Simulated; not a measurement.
# V2F6, r2SCAN: a self-consistent calculation at fixed positions

Program: an electronic-structure code (development build), plane waves with its own PAW datasets. The cell is a known structure type with other elements put in, at an estimated volume. It was generated, and needn't be a real material.

## Input

Lengths are in Å, energies in eV and positions fractional. Keys for the starting density, mixing and convergence are left out.

```yaml
crystal:
  lattice:
    - [0.0, 3.82891805, 3.82891805]
    - [3.82891805, 0.0, 3.82891805]
    - [3.82891805, 3.82891805, 0.0]
  atoms:
    - { symbol: V, position: [0.0, 0.0, 0.0], spin: 2.0 }
    - { symbol: V, position: [0.5, 0.5, 0.5], spin: 2.0 }
    - { symbol: F, position: [0.75, 0.25, 0.25] }
    - { symbol: F, position: [0.25, 0.75, 0.75] }
    - { symbol: F, position: [0.25, 0.75, 0.25] }
    - { symbol: F, position: [0.75, 0.25, 0.75] }
    - { symbol: F, position: [0.25, 0.25, 0.75] }
    - { symbol: F, position: [0.75, 0.75, 0.25] }
kpoints:
  mp_grid: { grid: [4, 4, 4], shift: [0.0, 0.0, 0.0] }
magnetization:
  spin_polarized: true
scf:
  occupations: { method: fermi_dirac }
hamiltonian:
  pseudopotentials: { kind: paw }
  xc: r2scan
basis:
  ecutwfc: 500
```

## Result

- Free energy: -10701.3420 eV per cell, -1337.6677 eV per atom (its zero depends on the PAW datasets)
- Energy extrapolated to zero smearing: -10701.3123 eV per cell
- Valence electrons: 68
- k-points at the start of the run: 36 (the crystal's symmetry wasn't imposed)
- Spin: collinear
- Total spin moment of the cell: about 4.0 μB

Electrons near each atom are the smooth valence density's integral over a sphere (radii in Å: V 1.40, F 0.96). The spheres may overlap, only waves up to 11 Å⁻¹ are summed, and the values aren't ionic charges. The spin moments are the program's own, from other spheres that don't overlap.

| Atom | Electrons | Spin moment, μB |
|---|---|---|
| V 1 | 13.04 | 1.53 |
| V 2 | 13.04 | 1.53 |
| F 3 | 6.80 | 0.01 |
| F 4 | 6.80 | 0.01 |
| F 5 | 6.80 | 0.02 |
| F 6 | 6.80 | 0.02 |
| F 7 | 6.80 | 0.02 |
| F 8 | 6.80 | 0.02 |

Long-wave Fourier components of the smooth valence density, as the integral over the cell of the density times exp(-iG·r), in electrons:

| h k l | d, Å | Re | Im |
|---|---|---|---|
| 0 1 1 | 3.829 | 30.9 | 0.00 |
| 1 0 1 | 3.829 | 30.8 | 0.00 |
| 1 1 0 | 3.829 | 30.8 | 0.00 |
| 0 1 -1 | 2.708 | 4.78 | 0.00 |
| 1 0 -1 | 2.708 | 4.87 | 0.00 |
| 1 1 2 | 2.708 | 4.87 | 0.00 |
| 1 -1 0 | 2.708 | 4.78 | 0.00 |
| 1 2 1 | 2.708 | 4.78 | 0.00 |
| 2 1 1 | 2.708 | 4.85 | 0.00 |
| 1 0 2 | 2.309 | 0.03 | 0.00 |
| 1 1 -1 | 2.309 | -0.03 | 0.00 |
| 1 2 0 | 2.309 | -0.10 | 0.00 |
| 1 2 2 | 2.309 | -0.07 | 0.00 |
| 1 -1 1 | 2.309 | 0.10 | 0.00 |

This state isn't known to be the ground state.
